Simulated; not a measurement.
# F6IPd, PBEsol with spin-orbit coupling: a self-consistent calculation at fixed positions

Program: an electronic-structure code (development build), plane waves with its own PAW datasets. The cell is a known structure type with other elements put in, then strained and with its atoms displaced. It was generated, and needn't be a real material.

## Input

Lengths are in Å, energies in eV and positions fractional. Keys for the starting density, mixing and convergence are left out.

```yaml
crystal:
  lattice:
    - [2.784991, 4.842804, 0.03656]
    - [-2.775583, 4.837373, -0.092164]
    - [0.113009, -3.255692, 5.004152]
  atoms:
    - { symbol: F, position: [0.207076, 0.632233, 0.755573] }
    - { symbol: F, position: [0.880609, 0.277465, 0.773185] }
    - { symbol: F, position: [0.622424, 0.898424, 0.7392] }
    - { symbol: F, position: [0.765381, 0.396555, 0.23455] }
    - { symbol: F, position: [0.064552, 0.74751, 0.213552] }
    - { symbol: F, position: [0.342888, 0.118143, 0.219691] }
    - { symbol: I, position: [0.506203, 0.525157, 0.531939] }
    - { symbol: Pd, position: [0.997306, 0.986259, 0.012376], spin: 1, spin_axis: [0.01893, -0.54524, 0.83806] }
kpoints:
  mp_grid: { grid: [4, 4, 4], shift: [0.5, 0.0, 0.0] }
magnetization:
  noncollinear: true
  spin_orbit: true
scf:
  occupations: { method: fermi_dirac, width: 0.0206 }
hamiltonian:
  pseudopotentials: { kind: paw_fr }
  xc: pbesol
basis:
  ecutwfc: 420
```

## Result

- Free energy: -19138.2918 eV per cell, -2392.2865 eV per atom (its zero depends on the PAW datasets)
- Energy extrapolated to zero smearing: -19138.2885 eV per cell
- Valence electrons: 77
- k-points at the start of the run: 64
- Spin: spinor wavefunctions, with every site's spin moment under 0.01 μB

Electrons near each atom are the smooth valence density's integral over a sphere (radii in Å: F 0.96, I 1.40, Pd 1.40). The spheres may overlap, only waves up to 11 Å⁻¹ are summed, and the values aren't ionic charges.

| Atom | Electrons |
|---|---|
| F 1 | 6.63 |
| F 2 | 6.58 |
| F 3 | 6.64 |
| F 4 | 6.59 |
| F 5 | 6.60 |
| F 6 | 6.61 |
| I 7 | 14.67 |
| Pd 8 | 17.28 |

Long-wave Fourier components of the smooth valence density, as its integral over the cell times exp(-iG·r), in electrons:

| h k l | d, Å | Re | Im |
|---|---|---|---|
| 0 0 1 | 4.981 | 5.84 | 1.58 |
| 1 0 0 | 4.637 | 6.38 | 1.85 |
| 1 1 -1 | 4.620 | 4.22 | 1.50 |
| 0 1 0 | 4.522 | 0.96 | 3.63 |
| 0 1 -1 | 4.134 | 29.4 | 1.80 |
| 1 1 0 | 4.041 | 25.5 | -1.09 |
| 1 0 -1 | 3.990 | 30.6 | 3.44 |
| 1 0 1 | 3.004 | 19.2 | -4.72 |
| 1 1 -2 | 2.974 | 18.5 | 2.96 |
| 0 1 1 | 2.888 | 16.4 | -3.68 |
| 2 1 -1 | 2.793 | 4.83 | 0.64 |
| 1 2 -1 | 2.787 | 5.06 | 2.67 |
| 1 -1 0 | 2.778 | 5.52 | -2.74 |
| 0 1 -2 | 2.593 | 0.16 | 1.61 |

This state isn't known to be the ground state.
